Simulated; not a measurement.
# H4O4Pb4Br4, r2SCAN: a self-consistent calculation at fixed positions

Program: an electronic-structure code (development build), plane waves with its own PAW datasets. The cell is strained, with displaced atoms. It was generated, and needn't be a real material.

## Input

Lengths are in Å, energies in eV and positions fractional. Keys for the starting density, mixing and convergence are left out.

```yaml
crystal:
  lattice:
    - [7.459274, -0.065266, 0.144504]
    - [-0.036101, 4.201959, 0.057295]
    - [0.195936, 0.140448, 10.259193]
  atoms:
    - { symbol: H, position: [0.286502, 0.253823, 0.389644] }
    - { symbol: H, position: [0.195473, 0.743102, 0.882331] }
    - { symbol: H, position: [0.787415, 0.263738, 0.1178] }
    - { symbol: H, position: [0.712232, 0.754598, 0.604904] }
    - { symbol: O, position: [0.379025, 0.226053, 0.451748] }
    - { symbol: O, position: [0.120538, 0.73377, 0.967096] }
    - { symbol: O, position: [0.886757, 0.234104, 0.033107] }
    - { symbol: O, position: [0.636789, 0.762119, 0.534018] }
    - { symbol: Pb, position: [0.202051, 0.232822, 0.086412] }
    - { symbol: Pb, position: [0.294456, 0.750772, 0.579471] }
    - { symbol: Pb, position: [0.703723, 0.204705, 0.413722] }
    - { symbol: Pb, position: [0.804989, 0.743465, 0.924091] }
    - { symbol: Br, position: [0.061712, 0.729161, 0.326002] }
    - { symbol: Br, position: [0.44988, 0.262573, 0.81229] }
    - { symbol: Br, position: [0.561681, 0.746634, 0.171809] }
    - { symbol: Br, position: [0.947669, 0.229289, 0.691797] }
kpoints:
  mp_grid: { grid: [3, 4, 2], shift: [0.5, 0.0, 0.5] }
magnetization:
  spin_polarized: false
scf:
  occupations: { method: fermi_dirac }
hamiltonian:
  pseudopotentials: { kind: paw }
  xc: r2scan
basis:
  ecutwfc: 500
```

## Result

- Free energy: -61200.4671 eV per cell, -3825.0292 eV per atom (its zero depends on the PAW datasets)
- Energy extrapolated to zero smearing: -61200.4671 eV per cell
- Valence electrons: 112
- k-points at the start of the run: 12
- Spin: not polarised

Electrons near each atom are the smooth valence density's integral over a sphere (radii in Å: H 0.66, O 0.95, Pb 1.40, Br 1.40). The spheres may overlap, only waves up to 11 Å⁻¹ are summed, and the values aren't ionic charges.

| Atom | Electrons |
|---|---|
| H 1 | 1.06 |
| H 2 | 0.93 |
| H 3 | 0.72 |
| H 4 | 1.13 |
| O 5 | 5.82 |
| O 6 | 5.78 |
| O 7 | 5.69 |
| O 8 | 5.87 |
| Pb 9 | 11.74 |
| Pb 10 | 11.73 |
| Pb 11 | 11.79 |
| Pb 12 | 11.79 |
| Br 13 | 6.08 |
| Br 14 | 6.06 |
| Br 15 | 6.08 |
| Br 16 | 6.07 |

Long-wave Fourier components of the smooth valence density, as its integral over the cell times exp(-iG·r), in electrons:

| h k l | d, Å | Re | Im |
|---|---|---|---|
| 0 0 1 | 10.251 | 0.47 | -1.15 |
| 1 0 0 | 7.454 | 1.55 | 0.12 |
| 1 0 1 | 6.143 | 19.2 | 1.17 |
| 1 0 -1 | 5.920 | 19.6 | -0.17 |
| 0 0 2 | 5.125 | 28.6 | 0.75 |
| 1 0 2 | 4.302 | -17.0 | 0.92 |
| 0 1 0 | 4.200 | 3.99 | 0.48 |
| 1 0 -2 | 4.149 | 18.9 | 0.57 |
| 0 1 1 | 3.925 | -12.1 | -1.91 |
| 0 1 -1 | 3.849 | 6.14 | 1.20 |
| 2 0 0 | 3.727 | -18.8 | -0.41 |
| 1 -1 0 | 3.688 | -0.33 | 1.33 |
| 1 1 0 | 3.631 | -1.63 | 2.53 |
| 2 0 1 | 3.547 | -10.9 | 2.11 |

This state isn't known to be the ground state.
